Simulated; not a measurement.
# Ce3Mn3SiGa2, r2SCAN: a self-consistent calculation at fixed positions

Program: an electronic-structure code (development build), plane waves with its own PAW datasets. The cell is a known structure type with other elements put in, at an estimated volume. It was generated, and needn't be a real material.

## Input

Lengths are in Å, energies in eV and positions fractional. Keys for the starting density, mixing and convergence are left out.

```yaml
crystal:
  lattice:
    - [7.0999012, 0.0, 0.0]
    - [-3.5499511, 6.14869707, 0.0]
    - [0.0, 0.0, 4.34119807]
  atoms:
    - { symbol: Ce, position: [0.564, 0.0, 0.5] }
    - { symbol: Ce, position: [0.436, 0.436, 0.5] }
    - { symbol: Ce, position: [0.0, 0.564, 0.5] }
    - { symbol: Mn, position: [0.244, 0.0, 0.0] }
    - { symbol: Mn, position: [0.756, 0.756, 0.0] }
    - { symbol: Mn, position: [0.0, 0.244, 0.0] }
    - { symbol: Si, position: [0.0, 0.0, 0.5] }
    - { symbol: Ga, position: [0.3333, 0.6667, 0.0] }
    - { symbol: Ga, position: [0.6667, 0.3333, 0.0] }
kpoints:
  mp_grid: { grid: [3, 3, 4], shift: [0.0, 0.0, 0.0] }
magnetization:
  spin_polarized: true
scf:
  occupations: { method: fermi_dirac, width: 0.0259 }
hamiltonian:
  pseudopotentials: { kind: paw }
  xc: r2scan
basis:
  ecutwfc: 500
```

## Result

- Free energy: -39703.8422 eV per cell, -4411.5380 eV per atom (its zero depends on the PAW datasets)
- Energy extrapolated to zero smearing: -39703.8357 eV per cell
- Valence electrons: 111
- k-points at the start of the run: 19 (the crystal's symmetry wasn't imposed)
- Spin: collinear
- Total spin moment of the cell: about 0.9 μB

Electrons near each atom are the smooth valence density's integral over a sphere (radii in Å: Ce 1.40, Mn 1.40, Si 1.40, Ga 1.40). The spheres may overlap, only waves up to 11 Å⁻¹ are summed, and the values aren't ionic charges. The spin moments are the program's own, from other spheres that don't overlap.

| Atom | Electrons | Spin moment, μB |
|---|---|---|
| Ce 1 | 9.40 | -0.88 |
| Ce 2 | 9.39 | -0.86 |
| Ce 3 | 9.40 | -0.88 |
| Mn 4 | 14.06 | 3.98 |
| Mn 5 | 14.05 | -4.03 |
| Mn 6 | 14.06 | 3.98 |
| Si 7 | 3.24 | -0.01 |
| Ga 8 | 12.33 | 0.00 |
| Ga 9 | 12.33 | 0.00 |

Long-wave Fourier components of the smooth valence density, as its integral over the cell times exp(-iG·r), in electrons:

| h k l | d, Å | Re | Im |
|---|---|---|---|
| 0 1 0 | 6.149 | -2.08 | -0.04 |
| 1 -1 0 | 6.149 | -2.10 | 0.00 |
| 1 0 0 | 6.149 | -2.08 | -0.04 |
| 0 0 1 | 4.341 | 34.4 | 0.01 |
| 1 -2 0 | 3.550 | 4.55 | -12.9 |
| 1 1 0 | 3.550 | 4.52 | -13.0 |
| 2 -1 0 | 3.550 | 4.55 | 12.9 |
| 0 1 1 | 3.546 | 5.48 | -0.02 |
| 0 1 -1 | 3.546 | 5.48 | -0.03 |
| 1 -1 1 | 3.546 | 5.50 | -0.01 |
| 1 -1 -1 | 3.546 | 5.50 | 0.01 |
| 1 0 1 | 3.546 | 5.48 | -0.02 |
| 1 0 -1 | 3.546 | 5.48 | -0.03 |
| 0 2 0 | 3.074 | -7.31 | 0.03 |

This state isn't known to be the ground state. An open f shell has many self-consistent states, and a run often ends in a higher one.
